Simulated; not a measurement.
# AgNO2, r2SCAN: a self-consistent calculation at fixed positions

Program: an electronic-structure code (development build), plane waves with its own PAW datasets. The cell is strained, with displaced atoms. It was generated, and needn't be a real material.

## Input

Lengths are in Å, energies in eV and positions fractional. Keys for the starting density, mixing and convergence are left out.

```yaml
crystal:
  lattice:
    - [-1.65448, 3.032328, 2.697084]
    - [3.47867, 0.048096, 0.058047]
    - [1.738734, 3.026995, -2.633507]
  atoms:
    - { symbol: Ag, position: [0.992812, 0.996556, 0.998892] }
    - { symbol: "N", position: [0.403543, 0.408218, 0.611315] }
    - { symbol: O, position: [0.662431, 0.515549, 0.648855] }
    - { symbol: O, position: [0.355553, 0.513448, 0.341239] }
kpoints:
  mp_grid: { grid: [5, 6, 5], shift: [0.0, 0.0, 0.5] }
magnetization:
  spin_polarized: false
scf:
  occupations: { method: fermi_dirac, width: 0.0422 }
  lower_state_search: "off"
hamiltonian:
  pseudopotentials: { kind: paw }
  xc: r2scan
basis:
  ecutwfc: 500
```

## Result

- Free energy: -9119.1187 eV per cell, -2279.7797 eV per atom (its zero depends on the PAW datasets)
- Energy extrapolated to zero smearing: -9119.1187 eV per cell
- Valence electrons: 36
- k-points at the start of the run: 76
- Spin: not polarised

Electrons near each atom are the smooth valence density's integral over a sphere (radii in Å: Ag 1.40, N 1.02, O 0.95). The spheres may overlap, only waves up to 11 Å⁻¹ are summed, and the values aren't ionic charges.

| Atom | Electrons |
|---|---|
| Ag 1 | 17.89 |
| N 2 | 7.37 |
| O 3 | 6.42 |
| O 4 | 6.32 |

Long-wave Fourier components of the smooth valence density, as the integral over the cell of the density times exp(-iG·r), in electrons:

| h k l | d, Å | Re | Im |
|---|---|---|---|
| 1 0 0 | 4.065 | 6.21 | -1.21 |
| 0 0 1 | 3.986 | 6.40 | 2.34 |
| 0 1 1 | 3.051 | 21.0 | -0.33 |
| 1 0 1 | 3.028 | 12.6 | 0.47 |
| 1 -1 0 | 2.980 | 20.8 | 0.57 |
| 0 1 0 | 2.964 | 1.26 | -0.69 |
| 1 -1 -1 | 2.879 | 1.49 | -1.90 |
| 1 0 -1 | 2.693 | 20.4 | 2.34 |
| 1 1 1 | 2.155 | 9.84 | -0.67 |
| 0 1 2 | 2.099 | 10.0 | 1.85 |
| 1 -1 1 | 2.083 | 9.62 | 1.78 |
| 2 -1 0 | 2.074 | 9.49 | -0.71 |
| 1 1 0 | 2.058 | 12.9 | 1.89 |
| 2 0 0 | 2.032 | 6.98 | 2.79 |

This state isn't known to be the ground state.
